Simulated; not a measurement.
# B2Au3Lu, RPBE: a self-consistent calculation at fixed positions

Program: an electronic-structure code (development build), plane waves with its own PAW datasets. The cell is a known structure type with other elements put in, then strained and with its atoms displaced. It was generated, and needn't be a real material.

## Input

Lengths are in Å, energies in eV and positions fractional. Keys for the starting density, mixing and convergence are left out.

```yaml
crystal:
  lattice:
    - [5.811391, 0.051265, -0.18578]
    - [-2.861299, 4.900367, -0.075895]
    - [-0.10435, -0.10947, 3.371497]
  atoms:
    - { symbol: B, position: [0.340357, 0.664397, 0.993983] }
    - { symbol: B, position: [0.672044, 0.33151, 0.994647] }
    - { symbol: Au, position: [0.503955, 0.000742, 0.503023] }
    - { symbol: Au, position: [0.493481, 0.489922, 0.497255] }
    - { symbol: Au, position: [0.994309, 0.502201, 0.494554] }
    - { symbol: Lu, position: [0.996421, 0.998486, 0.984077] }
kpoints:
  mp_grid: { grid: [4, 4, 5], shift: [0.0, 0.5, 0.0] }
magnetization:
  spin_polarized: false
scf:
  occupations: { method: fermi_dirac }
  lower_state_search: "off"
hamiltonian:
  pseudopotentials: { kind: paw }
  xc: rpbe
basis:
  ecutwfc: 420
```

## Result

- Free energy: -54547.6694 eV per cell, -9091.2782 eV per atom (its zero depends on the PAW datasets)
- Energy extrapolated to zero smearing: -54547.6186 eV per cell
- Valence electrons: 88
- k-points at the start of the run: 40
- Spin: not polarised

Electrons near each atom are the smooth valence density's integral over a sphere (radii in Å: B 1.15, Au 1.40, Lu 1.40). The spheres may overlap, only waves up to 11 Å⁻¹ are summed, and the values aren't ionic charges.

| Atom | Electrons |
|---|---|
| B 1 | 2.61 |
| B 2 | 2.67 |
| Au 3 | 18.04 |
| Au 4 | 18.02 |
| Au 5 | 18.01 |
| Lu 6 | 22.69 |

Long-wave Fourier components of the smooth valence density, as its integral over the cell times exp(-iG·r), in electrons:

| h k l | d, Å | Re | Im |
|---|---|---|---|
| 1 0 0 | 5.030 | 3.25 | 0.87 |
| 1 -1 0 | 4.965 | 3.31 | -0.42 |
| 0 1 0 | 4.918 | 3.29 | -0.67 |
| 0 0 1 | 3.361 | -17.2 | 1.52 |
| 1 0 -1 | 2.915 | 26.8 | -1.01 |
| 2 -1 0 | 2.901 | 7.86 | -1.34 |
| 1 1 0 | 2.873 | 7.73 | 1.73 |
| 0 1 -1 | 2.864 | 26.5 | -1.67 |
| 1 -2 0 | 2.836 | 7.74 | 1.73 |
| 1 -1 -1 | 2.809 | 26.2 | -0.73 |
| 1 -1 1 | 2.758 | 25.7 | 2.39 |
| 0 1 1 | 2.693 | 25.2 | 3.01 |
| 1 0 1 | 2.688 | 25.2 | 1.37 |
| 2 0 0 | 2.515 | 43.5 | 1.77 |

This state isn't known to be the ground state.
